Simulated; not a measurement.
# CuF2, a composed functional: a self-consistent calculation at fixed positions

Program: an electronic-structure code (development build), plane waves with its own PAW datasets. The cell is a known structure type with other elements put in, at an estimated volume. It was generated, and needn't be a real material.

## Input

Lengths are in Å, energies in eV and positions fractional. Keys for the starting density, mixing and convergence are left out.

```yaml
crystal:
  lattice:
    - [0.0, 0.0, 2.86989813]
    - [0.0, -3.83704397, 1.43494906]
    - [5.99209569, 0.0, -1.43494906]
  atoms:
    - { symbol: Cu, position: [0.75, 0.5, 0.5] }
    - { symbol: F, position: [0.15, 0.5, 0.3] }
    - { symbol: F, position: [0.35, 0.5, 0.7] }
kpoints:
  mp_grid: { grid: [7, 5, 3], shift: [0.5, 0.5, 0.5] }
magnetization:
  spin_polarized: false
scf:
  occupations: { method: fermi_dirac }
  lower_state_search: "off"
hamiltonian:
  pseudopotentials: { kind: paw }
  xc: { exchange: { rpw86: 0.48, pbe: 0.52 }, correlation: lyp }
basis:
  ecutwfc: 420
```

## Result

- Free energy: -8263.2165 eV per cell, -2754.4055 eV per atom (its zero depends on the PAW datasets)
- Energy extrapolated to zero smearing: -8263.1728 eV per cell
- Valence electrons: 33
- k-points at the start of the run: 53
- Spin: not polarised

Electrons near each atom are the smooth valence density's integral over a sphere (radii in Å: Cu 1.40, F 0.96). The spheres may overlap, only waves up to 11 Å⁻¹ are summed, and the values aren't ionic charges.

| Atom | Electrons |
|---|---|
| Cu 1 | 19.25 |
| F 2 | 6.68 |
| F 3 | 6.68 |

Long-wave Fourier components of the smooth valence density, as its integral over the cell times exp(-iG·r), in electrons:

| h k l | d, Å | Re | Im |
|---|---|---|---|
| 0 0 1 | 5.992 | -21.3 | 0.00 |
| 0 1 0 | 3.837 | -27.8 | 0.00 |
| 0 1 1 | 3.231 | 18.3 | 0.00 |
| 0 1 -1 | 3.231 | 18.3 | 0.00 |
| 0 0 2 | 2.996 | 5.63 | 0.00 |
| 1 0 0 | 2.623 | 0.00 | 5.37 |
| 1 0 -1 | 2.623 | 0.00 | -5.37 |
| 1 1 0 | 2.623 | 0.00 | -5.37 |
| 1 1 -1 | 2.623 | 0.00 | 5.37 |
| 0 1 2 | 2.361 | -5.33 | 0.00 |
| 0 1 -2 | 2.361 | -5.33 | 0.00 |
| 1 0 1 | 2.230 | 0.00 | -15.1 |
| 1 0 -2 | 2.230 | 0.00 | 15.1 |
| 1 1 1 | 2.230 | 0.00 | 15.1 |

This state isn't known to be the ground state.
